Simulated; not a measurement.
# Rh4O8Mg2, r2SCAN: a self-consistent calculation at fixed positions

Program: an electronic-structure code (development build), plane waves with its own PAW datasets. The cell matches entry 1539065 of the Crystallography Open Database, at 1.004 times its volume per atom.

## Input

Lengths are in Å, energies in eV and positions fractional. Keys for the starting density, mixing and convergence are left out.

```yaml
crystal:
  lattice:
    - [0.0, 4.2714, 4.2714]
    - [4.2714, 0.0, 4.2714]
    - [4.2714, 4.2714, 0.0]
  atoms:
    - { symbol: Rh, position: [0.625, 0.625, 0.625] }
    - { symbol: Rh, position: [0.125, 0.625, 0.625] }
    - { symbol: Rh, position: [0.625, 0.625, 0.125] }
    - { symbol: Rh, position: [0.625, 0.125, 0.625] }
    - { symbol: O, position: [0.38, 0.38, 0.38] }
    - { symbol: O, position: [0.39, 0.87, 0.87] }
    - { symbol: O, position: [0.38, 0.38, 0.86] }
    - { symbol: O, position: [0.87, 0.39, 0.87] }
    - { symbol: O, position: [0.86, 0.38, 0.38] }
    - { symbol: O, position: [0.87, 0.87, 0.87] }
    - { symbol: O, position: [0.38, 0.86, 0.38] }
    - { symbol: O, position: [0.87, 0.87, 0.39] }
    - { symbol: Mg, position: [0.0, 0.0, 0.0] }
    - { symbol: Mg, position: [0.25, 0.25, 0.25] }
kpoints:
  mp_grid: { grid: [4, 4, 4], shift: [0.0, 0.0, 0.0] }
magnetization:
  spin_polarized: false
scf:
  occupations: { method: fermi_dirac }
  lower_state_search: "off"
hamiltonian:
  pseudopotentials: { kind: paw }
  xc: r2scan
basis:
  ecutwfc: 500
```

## Result

- Free energy: -34062.2079 eV per cell, -2433.0148 eV per atom (its zero depends on the PAW datasets)
- Energy extrapolated to zero smearing: -34062.2075 eV per cell
- Valence electrons: 136
- k-points at the start of the run: 8
- Spin: not polarised

Electrons near each atom are the smooth valence density's integral over a sphere (radii in Å: Rh 1.40, O 0.95, Mg 1.40). The spheres may overlap, only waves up to 11 Å⁻¹ are summed, and the values aren't ionic charges.

| Atom | Electrons |
|---|---|
| Rh 1 | 16.43 |
| Rh 2 | 16.43 |
| Rh 3 | 16.43 |
| Rh 4 | 16.43 |
| O 5 | 5.71 |
| O 6 | 5.71 |
| O 7 | 5.71 |
| O 8 | 5.71 |
| O 9 | 5.71 |
| O 10 | 5.71 |
| O 11 | 5.71 |
| O 12 | 5.71 |
| Mg 13 | 10.04 |
| Mg 14 | 10.04 |

Long-wave Fourier components of the smooth valence density, as its integral over the cell times exp(-iG·r), in electrons:

| h k l | d, Å | Re | Im |
|---|---|---|---|
| 0 0 1 | 4.932 | -12.8 | 12.8 |
| 0 1 0 | 4.932 | -12.8 | 12.8 |
| 1 0 0 | 4.932 | -12.8 | 12.8 |
| 1 1 1 | 4.932 | -12.8 | -12.8 |
| 0 1 -1 | 3.020 | 14.4 | 0.00 |
| 1 0 -1 | 3.020 | 14.4 | 0.00 |
| 1 1 2 | 3.020 | 14.4 | 0.00 |
| 1 2 1 | 3.020 | 14.4 | 0.00 |
| 1 -1 0 | 3.020 | 14.4 | 0.00 |
| 2 1 1 | 3.020 | 14.4 | 0.00 |
| 0 1 2 | 2.576 | 19.4 | 19.4 |
| 0 2 1 | 2.576 | 19.4 | 19.4 |
| 1 0 2 | 2.576 | 19.4 | 19.4 |
| 1 1 -1 | 2.576 | 19.4 | -19.4 |

This state isn't known to be the ground state.
